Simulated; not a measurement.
# Na16, PBE: a self-consistent calculation at fixed positions

Program: an electronic-structure code (development build), plane waves with its own PAW datasets. The cell is a slab in vacuum. It was generated, and needn't be a real material.

## Input

Lengths are in Å, energies in eV and positions fractional. Keys for the starting density, mixing and convergence are left out.

```yaml
crystal:
  lattice:
    - [3.737839, 0.0, 0.0]
    - [-1.27534, 3.441849, 0.0]
    - [0.0, 0.0, 63.145326]
  atoms:
    - { symbol: Na, position: [0.233801, 0.238856, 0.025293] }
    - { symbol: Na, position: [0.793154, 0.755394, 0.0731] }
    - { symbol: Na, position: [0.326685, 0.271741, 0.120494] }
    - { symbol: Na, position: [0.809054, 0.807963, 0.165947] }
    - { symbol: Na, position: [0.329624, 0.258649, 0.215308] }
    - { symbol: Na, position: [0.853425, 0.812704, 0.263563] }
    - { symbol: Na, position: [0.33569, 0.313993, 0.309635] }
    - { symbol: Na, position: [0.878822, 0.853328, 0.355798] }
    - { symbol: Na, position: [0.40902, 0.33534, 0.403964] }
    - { symbol: Na, position: [0.911959, 0.866515, 0.450213] }
    - { symbol: Na, position: [0.437979, 0.330082, 0.498888] }
    - { symbol: Na, position: [0.946516, 0.873592, 0.546789] }
    - { symbol: Na, position: [0.43964, 0.367249, 0.592946] }
    - { symbol: Na, position: [0.006217, 0.882714, 0.64275] }
    - { symbol: Na, position: [0.523931, 0.423252, 0.689131] }
    - { symbol: Na, position: [0.001417, 0.88052, 0.736745] }
kpoints:
  mp_grid: { grid: [5, 5, 1], shift: [0.5, 0.0, 0.0] }
magnetization:
  spin_polarized: false
scf:
  occupations: { method: fermi_dirac }
  lower_state_search: "off"
hamiltonian:
  pseudopotentials: { kind: paw }
  xc: pbe
basis:
  ecutwfc: 420
```

## Result

- Free energy: -23782.4219 eV per cell, -1486.4014 eV per atom (its zero depends on the PAW datasets)
- Energy extrapolated to zero smearing: -23782.2911 eV per cell
- Valence electrons: 144
- k-points at the start of the run: 13
- Spin: not polarised

Electrons near each atom are the smooth valence density's integral over a sphere (radii in Å: Na 1.40). The spheres may overlap, only waves up to 11 Å⁻¹ are summed, and the values aren't ionic charges.

| Atom | Electrons |
|---|---|
| Na 1 | 8.20 |
| Na 2 | 8.21 |
| Na 3 | 8.21 |
| Na 4 | 8.21 |
| Na 5 | 8.20 |
| Na 6 | 8.21 |
| Na 7 | 8.21 |
| Na 8 | 8.21 |
| Na 9 | 8.21 |
| Na 10 | 8.21 |
| Na 11 | 8.20 |
| Na 12 | 8.21 |
| Na 13 | 8.21 |
| Na 14 | 8.20 |
| Na 15 | 8.21 |
| Na 16 | 8.20 |

Long-wave Fourier components of the smooth valence density, as its integral over the cell times exp(-iG·r), in electrons:

| h k l | d, Å | Re | Im |
|---|---|---|---|
| 0 0 1 | 63.145 | -30.4 | -28.6 |
| 0 0 2 | 31.573 | -2.51 | -30.0 |
| 0 0 3 | 21.048 | 10.2 | -12.7 |
| 0 0 4 | 15.786 | 1.28 | -0.79 |
| 0 0 5 | 12.629 | -7.42 | -3.65 |
| 0 0 6 | 10.524 | -2.36 | -10.1 |
| 0 0 7 | 9.021 | 5.89 | -6.40 |
| 0 0 8 | 7.893 | 0.83 | -1.70 |
| 0 0 9 | 7.016 | -2.59 | -2.35 |
| 0 0 10 | 6.314 | -4.11 | -7.30 |
| 0 0 11 | 5.740 | 1.27 | -6.85 |
| 0 0 12 | 5.262 | 4.05 | -0.19 |
| 0 0 13 | 4.857 | -4.86 | 0.27 |
| 0 0 14 | 4.510 | -0.79 | -8.15 |

This state isn't known to be the ground state.
